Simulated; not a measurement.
# H3MgNb2O9, r2SCAN: a self-consistent calculation at fixed positions

Program: an electronic-structure code (development build), plane waves with its own PAW datasets. The cell is a slab in vacuum. It was generated, and needn't be a real material.

## Input

Lengths are in Å, energies in eV and positions fractional. Keys for the starting density, mixing and convergence are left out.

```yaml
crystal:
  lattice:
    - [6.020013, 0.0, 0.0]
    - [-0.084609, -4.884283, 0.0]
    - [0.0, 0.0, 20.5065376]
  atoms:
    - { symbol: H, position: [0.680823, 0.548449, 0.44800415] }
    - { symbol: H, position: [0.336598, 0.039515, 0.51249215] }
    - { symbol: H, position: [0.016547, 0.545777, 0.58296061] }
    - { symbol: Mg, position: [0.515325, 0.546373, 0.58549804] }
    - { symbol: Nb, position: [0.179854, 0.551757, 0.44391768] }
    - { symbol: Nb, position: [0.827361, 0.054819, 0.51501941] }
    - { symbol: O, position: [0.001035, 0.800069, 0.48039013] }
    - { symbol: O, position: [0.004481, 0.060654, 0.58229103] }
    - { symbol: O, position: [0.006098, 0.287654, 0.47801973] }
    - { symbol: O, position: [0.323357, 0.307478, 0.41450196] }
    - { symbol: O, position: [0.331377, 0.550187, 0.51232439] }
    - { symbol: O, position: [0.333157, 0.776678, 0.41459855] }
    - { symbol: O, position: [0.679362, 0.048346, 0.44741808] }
    - { symbol: O, position: [0.68748, 0.295151, 0.54709384] }
    - { symbol: O, position: [0.672791, 0.802504, 0.54498634] }
kpoints:
  mp_grid: { grid: [3, 4, 1], shift: [0.5, 0.5, 0.0] }
magnetization:
  spin_polarized: false
scf:
  occupations: { method: cold, width: 0.0533 }
  lower_state_search: "off"
hamiltonian:
  pseudopotentials: { kind: paw }
  xc: r2scan
efield:
  axis: 3
  dipole_correction: true
basis:
  ecutwfc: 500
```

## Result

- Free energy: -16183.4928 eV per cell, -1078.8995 eV per atom (its zero depends on the PAW datasets)
- Energy extrapolated to zero smearing: -16183.4939 eV per cell
- Valence electrons: 93
- k-points at the start of the run: 6
- Spin: not polarised

Electrons near each atom are the smooth valence density's integral over a sphere (radii in Å: H 0.66, Mg 1.40, Nb 1.40, O 0.95). The spheres may overlap, only waves up to 11 Å⁻¹ are summed, and the values aren't ionic charges.

| Atom | Electrons |
|---|---|
| H 1 | 0.30 |
| H 2 | 0.31 |
| H 3 | 0.37 |
| Mg 4 | 10.31 |
| Nb 5 | 15.70 |
| Nb 6 | 16.26 |
| O 7 | 5.95 |
| O 8 | 5.65 |
| O 9 | 6.02 |
| O 10 | 5.85 |
| O 11 | 5.92 |
| O 12 | 5.97 |
| O 13 | 5.76 |
| O 14 | 6.10 |
| O 15 | 6.01 |

Long-wave Fourier components of the smooth valence density, as its integral over the cell times exp(-iG·r), in electrons:

| h k l | d, Å | Re | Im |
|---|---|---|---|
| 0 0 1 | 20.506 | -86.3 | -0.77 |
| 0 0 2 | 10.253 | 68.2 | 1.38 |
| 0 0 3 | 6.835 | -43.6 | -1.74 |
| 1 0 0 | 6.019 | 2.58 | 0.70 |
| 1 0 1 | 5.776 | -13.7 | -3.28 |
| 1 0 -1 | 5.776 | 6.66 | -0.36 |
| 1 0 2 | 5.191 | 23.8 | 7.87 |
| 1 0 -2 | 5.191 | -11.9 | 1.46 |
| 0 0 4 | 5.127 | 18.8 | 1.84 |
| 0 1 0 | 4.884 | -3.75 | 0.47 |
| 0 1 1 | 4.751 | 3.46 | 0.50 |
| 0 1 -1 | 4.751 | 2.30 | -1.12 |
| 1 0 3 | 4.517 | -30.5 | -13.3 |
| 1 0 -3 | 4.517 | 12.2 | -2.68 |

This state isn't known to be the ground state.
